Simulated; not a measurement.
# S, a composed functional: a self-consistent calculation at fixed positions

Program: an electronic-structure code (development build), plane waves with its own PAW datasets. The system is an isolated atom, molecule or cluster in a periodic box.

## Input

Lengths are in Å, energies in eV and positions fractional. Keys for the starting density, mixing and convergence are left out.

```yaml
crystal:
  lattice:
    - [11.577187, 0.0, 0.0]
    - [0.0, 10.591393, 0.0]
    - [0.0, 0.0, 10.944096]
  atoms:
    - { symbol: S, position: [0.612146, 0.630461, 0.534145] }
kpoints:
  mp_grid: { grid: [1, 1, 1], shift: [0.0, 0.0, 0.0] }
magnetization:
  spin_polarized: false
scf:
  occupations: { method: cold, width: 0.0491 }
  lower_state_search: "off"
hamiltonian:
  pseudopotentials: { kind: paw }
  xc:
    exchange: { pbe: { weight: 1.0, kappa: 0.515, mu: 0.1598 } }
    correlation: lda
basis:
  ecutwfc: 420
```

## Result

- Free energy: -900.9688 eV per cell, -900.9688 eV per atom (its zero depends on the PAW datasets)
- Energy extrapolated to zero smearing: -900.9568 eV per cell
- Valence electrons: 6
- k-points at the start of the run: 1
- Spin: not polarised

Electrons near each atom are the smooth valence density's integral over a sphere (radii in Å: S 1.32). The spheres may overlap, only waves up to 11 Å⁻¹ are summed, and the values aren't ionic charges.

| Atom | Electrons |
|---|---|
| S 1 | 4.69 |

Long-wave Fourier components of the smooth valence density, as its integral over the cell times exp(-iG·r), in electrons:

| h k l | d, Å | Re | Im |
|---|---|---|---|
| 1 0 0 | 11.577 | -4.30 | 3.65 |
| 0 0 1 | 10.944 | -5.47 | 1.19 |
| 0 1 0 | 10.591 | -3.80 | 4.07 |
| 1 0 1 | 7.953 | 3.19 | -4.18 |
| 1 0 -1 | 7.953 | 4.64 | -2.48 |
| 1 1 0 | 7.815 | 0.24 | -5.23 |
| 1 -1 0 | 7.815 | 5.20 | 0.60 |
| 0 1 1 | 7.611 | 2.66 | -4.47 |
| 0 1 -1 | 7.611 | 4.28 | -2.96 |
| 1 1 1 | 6.360 | 0.82 | 4.82 |
| 1 1 -1 | 6.360 | -1.26 | 4.72 |
| 1 -1 1 | 6.360 | -4.87 | 0.49 |
| 1 -1 -1 | 6.360 | -4.63 | -1.58 |
| 2 0 0 | 5.789 | 0.75 | -4.63 |

This state isn't known to be the ground state.
